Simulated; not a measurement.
# Zr2Ni4, r2SCAN +U: a self-consistent calculation at fixed positions

Program: an electronic-structure code (development build), plane waves with its own PAW datasets. The cell is strained, with displaced atoms. It was generated, and needn't be a real material.

## Input

Lengths are in Å, energies in eV and positions fractional. Keys for the starting density, mixing and convergence are left out.

```yaml
crystal:
  lattice:
    - [0.004733, 3.478863, 3.46685]
    - [3.472218, 0.001034, 3.470549]
    - [3.46294, 3.473285, 0.010312]
  atoms:
    - { symbol: Zr, position: [0.026053, 0.056069, 0.942127] }
    - { symbol: Zr, position: [0.208998, 0.225099, 0.27149] }
    - { symbol: Ni, position: [0.642009, 0.640097, 0.630533] }
    - { symbol: Ni, position: [0.215073, 0.606012, 0.601557] }
    - { symbol: Ni, position: [0.614372, 0.599708, 0.142443] }
    - { symbol: Ni, position: [0.620776, 0.136184, 0.639495] }
kpoints:
  mp_grid: { grid: [5, 5, 5], shift: [0.0, 0.5, 0.5] }
magnetization:
  spin_polarized: false
scf:
  occupations: { method: fermi_dirac, width: 0.0883 }
  lower_state_search: "off"
hamiltonian:
  pseudopotentials: { kind: paw }
  xc: r2scan
  hubbard: { projectors: atomic, sites: [{ species: Ni, l: d, u_eff: 1.01 }] }
basis:
  ecutwfc: 500
```

## Result

- Free energy: -31770.3161 eV per cell, -5295.0527 eV per atom (its zero depends on the PAW datasets)
- Energy extrapolated to zero smearing: -31770.2451 eV per cell
- Valence electrons: 96
- k-points at the start of the run: 63
- Spin: not polarised

Electrons near each atom are the smooth valence density's integral over a sphere (radii in Å: Zr 1.40, Ni 1.38). The spheres may overlap, only waves up to 11 Å⁻¹ are summed, and the values aren't ionic charges.

| Atom | Electrons |
|---|---|
| Zr 1 | 10.20 |
| Zr 2 | 10.19 |
| Ni 3 | 18.02 |
| Ni 4 | 18.27 |
| Ni 5 | 18.13 |
| Ni 6 | 18.17 |

Eigenvalues of the Hubbard occupation matrices (for one spin):

- Ni 3 3d: 0.87 0.88 0.92 0.93 0.94
- Ni 4 3d: 0.87 0.88 0.92 0.92 0.94
- Ni 5 3d: 0.87 0.89 0.91 0.93 0.94
- Ni 6 3d: 0.88 0.88 0.91 0.93 0.94

Long-wave Fourier components of the smooth valence density, as its integral over the cell times exp(-iG·r), in electrons:

| h k l | d, Å | Re | Im |
|---|---|---|---|
| 1 1 1 | 4.011 | -16.6 | -14.1 |
| 0 1 0 | 4.009 | -15.6 | 8.23 |
| 1 0 0 | 4.003 | -19.2 | 8.74 |
| 0 0 1 | 3.995 | -16.7 | 15.2 |
| 1 0 1 | 3.476 | 3.45 | -0.56 |
| 0 1 1 | 3.465 | 3.56 | 0.36 |
| 1 1 0 | 3.463 | 6.94 | -7.01 |
| 2 1 1 | 2.456 | 12.8 | 15.2 |
| 1 -1 0 | 2.455 | 11.7 | 6.55 |
| 1 2 1 | 2.455 | 8.21 | 7.30 |
| 1 1 2 | 2.452 | 8.66 | 0.17 |
| 0 1 -1 | 2.451 | 8.02 | -6.23 |
| 1 0 -1 | 2.445 | 10.9 | 5.83 |
| 2 1 2 | 2.096 | 12.0 | -21.9 |

This state isn't known to be the ground state.
